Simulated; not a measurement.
# LaRu2Si2, PBE: a self-consistent calculation at fixed positions

Program: an electronic-structure code (development build), plane waves with its own PAW datasets. The cell is strained, with displaced atoms. It was generated, and needn't be a real material.

## Input

Lengths are in Å, energies in eV and positions fractional. Keys for the starting density, mixing and convergence are left out.

```yaml
crystal:
  lattice:
    - [-0.051416, 4.247761, -0.054913]
    - [4.231098, -0.051416, -0.051251]
    - [2.15027, 2.16292, -5.080812]
  atoms:
    - { symbol: La, position: [0.986782, 0.057313, 0.990219] }
    - { symbol: Ru, position: [0.744932, 0.262521, 0.476895] }
    - { symbol: Ru, position: [0.212673, 0.727131, 0.52266] }
    - { symbol: Si, position: [0.41815, 0.405433, 0.200166] }
    - { symbol: Si, position: [0.58227, 0.619579, 0.781344] }
kpoints:
  mp_grid: { grid: [5, 5, 4], shift: [0.0, 0.5, 0.0] }
magnetization:
  spin_polarized: false
scf:
  occupations: { method: fermi_dirac, width: 0.0407 }
  lower_state_search: "off"
hamiltonian:
  pseudopotentials: { kind: paw }
  xc: pbe
basis:
  ecutwfc: 420
```

## Result

- Free energy: -19281.5076 eV per cell, -3856.3015 eV per atom (its zero depends on the PAW datasets)
- Energy extrapolated to zero smearing: -19281.4962 eV per cell
- Valence electrons: 51
- k-points at the start of the run: 51
- Spin: not polarised

Electrons near each atom are the smooth valence density's integral over a sphere (radii in Å: La 1.40, Ru 1.40, Si 1.40). The spheres may overlap, only waves up to 11 Å⁻¹ are summed, and the values aren't ionic charges.

| Atom | Electrons |
|---|---|
| La 1 | 8.31 |
| Ru 2 | 15.11 |
| Ru 3 | 15.12 |
| Si 4 | 3.77 |
| Si 5 | 3.85 |

Long-wave Fourier components of the smooth valence density, as its integral over the cell times exp(-iG·r), in electrons:

| h k l | d, Å | Re | Im |
|---|---|---|---|
| 0 0 1 | 5.025 | -17.6 | 0.51 |
| 1 0 1 | 3.948 | 4.18 | 0.84 |
| 0 1 1 | 3.933 | 1.73 | -1.72 |
| 1 0 0 | 3.875 | 4.85 | 0.81 |
| 0 1 0 | 3.864 | -0.16 | -1.91 |
| 1 -1 0 | 3.034 | -13.5 | -0.04 |
| 1 1 1 | 2.960 | -12.9 | -4.09 |
| 1 0 2 | 2.664 | 0.65 | 0.28 |
| 0 1 2 | 2.658 | 6.60 | -0.62 |
| 1 -1 1 | 2.599 | 19.1 | 3.15 |
| 1 0 -1 | 2.597 | -0.74 | -0.49 |
| 1 -1 -1 | 2.596 | 19.7 | 2.75 |
| 0 1 -1 | 2.595 | 7.42 | -1.16 |
| 1 1 2 | 2.591 | 19.4 | 2.34 |

This state isn't known to be the ground state.
